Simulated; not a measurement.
# Mo2As4, r2SCAN with spin-orbit coupling: a self-consistent calculation at fixed positions

Program: an electronic-structure code (development build), plane waves with its own PAW datasets. The cell matches entry 1528382 of the Crystallography Open Database, at 1.002 times its volume per atom.

## Input

Lengths are in Å, energies in eV and positions fractional. Keys for the starting density, mixing and convergence are left out.

```yaml
crystal:
  lattice:
    - [0.0, 3.30165, 0.0]
    - [4.535766, -1.650825, 0.0]
    - [-0.750945, 1.650825, -6.730693]
  atoms:
    - { symbol: Mo, position: [0.8452, 0.3922, 0.7018], spin: 2, spin_axis: [0.65419, -0.12843, 0.74534] }
    - { symbol: Mo, position: [0.1548, 0.6078, 0.2982], spin: 2, spin_axis: [0.65419, -0.12843, 0.74534] }
    - { symbol: As, position: [0.1665, 0.2568, 0.9688] }
    - { symbol: As, position: [0.8785, 0.7432, 0.0312] }
    - { symbol: As, position: [0.5933, 0.8021, 0.6067] }
    - { symbol: As, position: [0.3979, 0.1979, 0.3933] }
kpoints:
  mp_grid: { grid: [6, 4, 3], shift: [0.5, 0.0, 0.0] }
magnetization:
  noncollinear: true
  spin_orbit: true
scf:
  occupations: { method: gaussian, width: 0.0349 }
hamiltonian:
  pseudopotentials: { kind: paw_fr }
  xc: r2scan
basis:
  ecutwfc: 500
```

## Result

- Free energy: -29371.6127 eV per cell, -4895.2688 eV per atom (its zero depends on the PAW datasets)
- Energy extrapolated to zero smearing: -29371.6117 eV per cell
- Valence electrons: 88
- k-points at the start of the run: 72
- Spin: spinor wavefunctions, with every site's spin moment under 0.01 μB

Electrons near each atom are the smooth valence density's integral over a sphere (radii in Å: Mo 1.40, As 1.40). The spheres may overlap, only waves up to 11 Å⁻¹ are summed, and the values aren't ionic charges.

| Atom | Electrons |
|---|---|
| Mo 1 | 12.83 |
| Mo 2 | 12.83 |
| As 3 | 14.36 |
| As 4 | 14.36 |
| As 5 | 14.26 |
| As 6 | 14.26 |

Long-wave Fourier components of the smooth valence density, as the integral over the cell of the density times exp(-iG·r), in electrons:

| h k l | d, Å | Re | Im |
|---|---|---|---|
| 0 0 1 | 6.731 | -1.94 | 0.00 |
| 0 1 0 | 4.508 | -9.60 | 0.00 |
| 0 1 -1 | 3.954 | -4.81 | 0.00 |
| 0 1 1 | 3.567 | -0.30 | 0.00 |
| 0 0 2 | 3.365 | 10.6 | 0.00 |
| 1 0 0 | 3.047 | 4.69 | -2.22 |
| 1 -1 1 | 3.047 | 4.69 | -2.22 |
| 1 0 1 | 2.996 | 5.98 | -1.99 |
| 1 -1 0 | 2.996 | 5.98 | -1.99 |
| 0 1 -2 | 2.853 | -10.2 | 0.00 |
| 1 0 -1 | 2.597 | 34.4 | -0.65 |
| 1 -1 2 | 2.597 | 34.4 | -0.65 |
| 0 1 2 | 2.564 | 27.7 | 0.00 |
| 1 0 2 | 2.506 | 21.8 | -1.99 |

This state isn't known to be the ground state.
